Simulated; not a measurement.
# Pd4Sb4Se4, PBE: a self-consistent calculation at fixed positions

Program: an electronic-structure code (development build), plane waves with its own PAW datasets. The cell is a slab in vacuum. It was generated, and needn't be a real material.

## Input

Lengths are in Å, energies in eV and positions fractional. Keys for the starting density, mixing and convergence are left out.

```yaml
crystal:
  lattice:
    - [6.051485, 0.0, 0.0]
    - [-0.262161, 6.116533, 0.0]
    - [0.0, 0.0, 15.523562]
  atoms:
    - { symbol: Pd, position: [0.186757, 0.33503, 0.298274] }
    - { symbol: Pd, position: [0.701228, 0.244662, 0.099941] }
    - { symbol: Pd, position: [0.690042, 0.835657, 0.30992] }
    - { symbol: Pd, position: [0.268129, 0.746448, 0.105648] }
    - { symbol: Sb, position: [0.104595, 0.128743, 0.05755] }
    - { symbol: Sb, position: [0.546293, 0.474636, 0.366758] }
    - { symbol: Sb, position: [0.841131, 0.610819, 0.149714] }
    - { symbol: Sb, position: [0.36175, 0.901036, 0.252049] }
    - { symbol: Se, position: [0.039134, 0.708735, 0.36138] }
    - { symbol: Se, position: [0.593764, 0.860256, 0.059037] }
    - { symbol: Se, position: [0.794373, 0.175227, 0.27711] }
    - { symbol: Se, position: [0.325352, 0.442249, 0.15049] }
kpoints:
  mp_grid: { grid: [3, 3, 1], shift: [0.0, 0.0, 0.0] }
magnetization:
  spin_polarized: false
scf:
  occupations: { method: fermi_dirac }
  lower_state_search: "off"
hamiltonian:
  pseudopotentials: { kind: paw }
  xc: pbe
basis:
  ecutwfc: 420
```

## Result

- Free energy: -75703.0911 eV per cell, -6308.5909 eV per atom (its zero depends on the PAW datasets)
- Energy extrapolated to zero smearing: -75702.9799 eV per cell
- Valence electrons: 196
- k-points at the start of the run: 5
- Spin: not polarised

Electrons near each atom are the smooth valence density's integral over a sphere (radii in Å: Pd 1.40, Sb 1.40, Se 1.40). The spheres may overlap, only waves up to 11 Å⁻¹ are summed, and the values aren't ionic charges.

| Atom | Electrons |
|---|---|
| Pd 1 | 17.34 |
| Pd 2 | 17.38 |
| Pd 3 | 17.98 |
| Pd 4 | 18.17 |
| Sb 5 | 13.03 |
| Sb 6 | 13.10 |
| Sb 7 | 13.12 |
| Sb 8 | 13.33 |
| Se 9 | 15.00 |
| Se 10 | 15.35 |
| Se 11 | 15.26 |
| Se 12 | 15.67 |

Long-wave Fourier components of the smooth valence density, as its integral over the cell times exp(-iG·r), in electrons:

| h k l | d, Å | Re | Im |
|---|---|---|---|
| 0 0 1 | 15.524 | 39.8 | -143 |
| 0 0 2 | 7.762 | -36.0 | -23.7 |
| 0 1 0 | 6.117 | -4.41 | 11.3 |
| 1 0 0 | 6.046 | -10.3 | 1.86 |
| 0 1 1 | 5.691 | 19.2 | 4.36 |
| 0 1 -1 | 5.691 | 5.02 | -11.0 |
| 1 0 1 | 5.634 | -6.50 | 2.12 |
| 1 0 -1 | 5.634 | -9.02 | -11.0 |
| 0 0 3 | 5.175 | 31.1 | -33.6 |
| 0 1 2 | 4.804 | 2.06 | 0.47 |
| 0 1 -2 | 4.804 | 10.8 | 5.71 |
| 1 0 2 | 4.770 | -9.07 | 9.25 |
| 1 0 -2 | 4.770 | 7.50 | -9.45 |
| 1 -1 0 | 4.395 | -6.63 | 23.2 |

This state isn't known to be the ground state.
